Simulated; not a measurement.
# Zn6P4, PBE: a self-consistent calculation at fixed positions

Program: an electronic-structure code (development build), plane waves with its own PAW datasets. The cell matches entry 1010126 of the Crystallography Open Database, at 0.991 times its volume per atom.

## Input

Lengths are in Å, energies in eV and positions fractional. Keys for the starting density, mixing and convergence are left out.

```yaml
crystal:
  lattice:
    - [5.663559, 0.0, 0.0]
    - [0.0, 5.663559, 0.0]
    - [0.0, 0.0, 5.663559]
  atoms:
    - { symbol: Zn, position: [0.0, 0.5, 0.5] }
    - { symbol: Zn, position: [0.0, 0.5, 0.0] }
    - { symbol: Zn, position: [0.5, 0.0, 0.5] }
    - { symbol: Zn, position: [0.0, 0.0, 0.5] }
    - { symbol: Zn, position: [0.5, 0.0, 0.0] }
    - { symbol: Zn, position: [0.5, 0.5, 0.0] }
    - { symbol: P, position: [0.25, 0.25, 0.25] }
    - { symbol: P, position: [0.25, 0.75, 0.75] }
    - { symbol: P, position: [0.75, 0.75, 0.25] }
    - { symbol: P, position: [0.75, 0.25, 0.75] }
kpoints:
  mp_grid: { grid: [3, 3, 3], shift: [0.0, 0.0, 0.0] }
magnetization:
  spin_polarized: false
scf:
  occupations: { method: methfessel_paxton, width: 0.1151 }
  lower_state_search: "off"
hamiltonian:
  pseudopotentials: { kind: paw }
  xc: pbe
basis:
  ecutwfc: 420
```

## Result

- Free energy: -22937.0148 eV per cell, -2293.7015 eV per atom (its zero depends on the PAW datasets)
- Energy extrapolated to zero smearing: -22937.0141 eV per cell
- Valence electrons: 92
- k-points at the start of the run: 4
- Spin: not polarised

Electrons near each atom are the smooth valence density's integral over a sphere (radii in Å: Zn 1.40, P 1.39). The spheres may overlap, only waves up to 11 Å⁻¹ are summed, and the values aren't ionic charges.

| Atom | Electrons |
|---|---|
| Zn 1 | 11.34 |
| Zn 2 | 11.34 |
| Zn 3 | 11.34 |
| Zn 4 | 11.34 |
| Zn 5 | 11.34 |
| Zn 6 | 11.34 |
| P 7 | 4.69 |
| P 8 | 4.69 |
| P 9 | 4.69 |
| P 10 | 4.69 |

Long-wave Fourier components of the smooth valence density, as its integral over the cell times exp(-iG·r), in electrons:

| h k l | d, Å | Re | Im |
|---|---|---|---|
| 0 1 1 | 4.005 | -19.0 | 0.00 |
| 0 1 -1 | 4.005 | -19.0 | 0.00 |
| 1 0 1 | 4.005 | -19.0 | 0.00 |
| 1 0 -1 | 4.005 | -19.0 | 0.00 |
| 1 1 0 | 4.005 | -19.0 | 0.00 |
| 1 -1 0 | 4.005 | -19.0 | 0.00 |
| 1 1 1 | 3.270 | 0.00 | 8.61 |
| 1 1 -1 | 3.270 | 0.00 | -8.61 |
| 1 -1 1 | 3.270 | 0.00 | -8.61 |
| 1 -1 -1 | 3.270 | 0.00 | 8.61 |
| 0 0 2 | 2.832 | 42.6 | 0.00 |
| 0 2 0 | 2.832 | 42.6 | 0.00 |
| 2 0 0 | 2.832 | 42.6 | 0.00 |
| 1 1 2 | 2.312 | -14.3 | 0.00 |

This state isn't known to be the ground state.
